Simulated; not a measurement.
# La2AsO8, r2SCAN: a self-consistent calculation at fixed positions

Program: an electronic-structure code (development build), plane waves with its own PAW datasets. The cell is a crystal's, with a point defect. It was generated, and needn't be a real material.

## Input

Lengths are in Å, energies in eV and positions fractional. Keys for the starting density, mixing and convergence are left out.

```yaml
crystal:
  lattice:
    - [-3.573135, 3.647055, 3.238867]
    - [3.586134, -3.65841, 3.265635]
    - [3.5326, 3.617875, -3.251348]
  atoms:
    - { symbol: La, position: [0.999543, 0.002656, 0.998234] }
    - { symbol: La, position: [0.745652, 0.24709, 0.499977] }
    - { symbol: As, position: [0.502127, 0.496515, 0.005376] }
    - { symbol: O, position: [0.474745, 0.299356, 0.176238] }
    - { symbol: O, position: [0.055278, 0.377226, 0.322845] }
    - { symbol: O, position: [0.121556, 0.297958, 0.816422] }
    - { symbol: O, position: [0.057296, 0.727167, 0.678815] }
    - { symbol: O, position: [0.276399, 0.944925, 0.326525] }
    - { symbol: O, position: [0.703674, 0.530047, 0.825493] }
    - { symbol: O, position: [0.622785, 0.943775, 0.669166] }
    - { symbol: O, position: [0.690182, 0.870003, 0.172508] }
kpoints:
  mp_grid: { grid: [4, 4, 4], shift: [0.0, 0.0, 0.5] }
magnetization:
  spin_polarized: false
scf:
  occupations: { method: fermi_dirac, width: 0.0285 }
  lower_state_search: "off"
hamiltonian:
  pseudopotentials: { kind: paw }
  xc: r2scan
basis:
  ecutwfc: 500
```

## Result

- Free energy: -21935.2165 eV per cell, -1994.1106 eV per atom (its zero depends on the PAW datasets)
- Energy extrapolated to zero smearing: -21935.1979 eV per cell
- Valence electrons: 85
- k-points at the start of the run: 32
- Spin: not polarised

Electrons near each atom are the smooth valence density's integral over a sphere (radii in Å: La 1.40, As 1.40, O 0.95). The spheres may overlap, only waves up to 11 Å⁻¹ are summed, and the values aren't ionic charges.

| Atom | Electrons |
|---|---|
| La 1 | 8.43 |
| La 2 | 8.42 |
| As 3 | 15.25 |
| O 4 | 5.73 |
| O 5 | 5.38 |
| O 6 | 5.69 |
| O 7 | 5.38 |
| O 8 | 5.37 |
| O 9 | 5.72 |
| O 10 | 5.38 |
| O 11 | 5.73 |

Long-wave Fourier components of the smooth valence density, as its integral over the cell times exp(-iG·r), in electrons:

| h k l | d, Å | Re | Im |
|---|---|---|---|
| 1 -1 0 | 5.113 | 12.1 | 0.08 |
| 0 0 1 | 5.056 | 12.1 | -0.23 |
| 0 1 -1 | 4.854 | -4.61 | 6.98 |
| 1 0 0 | 4.838 | -4.95 | 7.50 |
| 0 1 0 | 4.811 | -4.41 | -7.45 |
| 1 0 -1 | 4.792 | -4.12 | -8.32 |
| 1 -1 1 | 3.632 | 29.4 | -0.62 |
| 1 -1 -1 | 3.559 | 28.8 | -0.52 |
| 1 1 -1 | 3.252 | 9.53 | -0.13 |
| 1 -2 1 | 2.913 | -13.5 | -3.52 |
| 2 -1 0 | 2.902 | -13.6 | 5.17 |
| 0 1 -2 | 2.888 | -12.7 | 3.70 |
| 1 0 1 | 2.885 | -13.5 | 5.74 |
| 1 -2 0 | 2.885 | -13.8 | 5.40 |

This state isn't known to be the ground state.
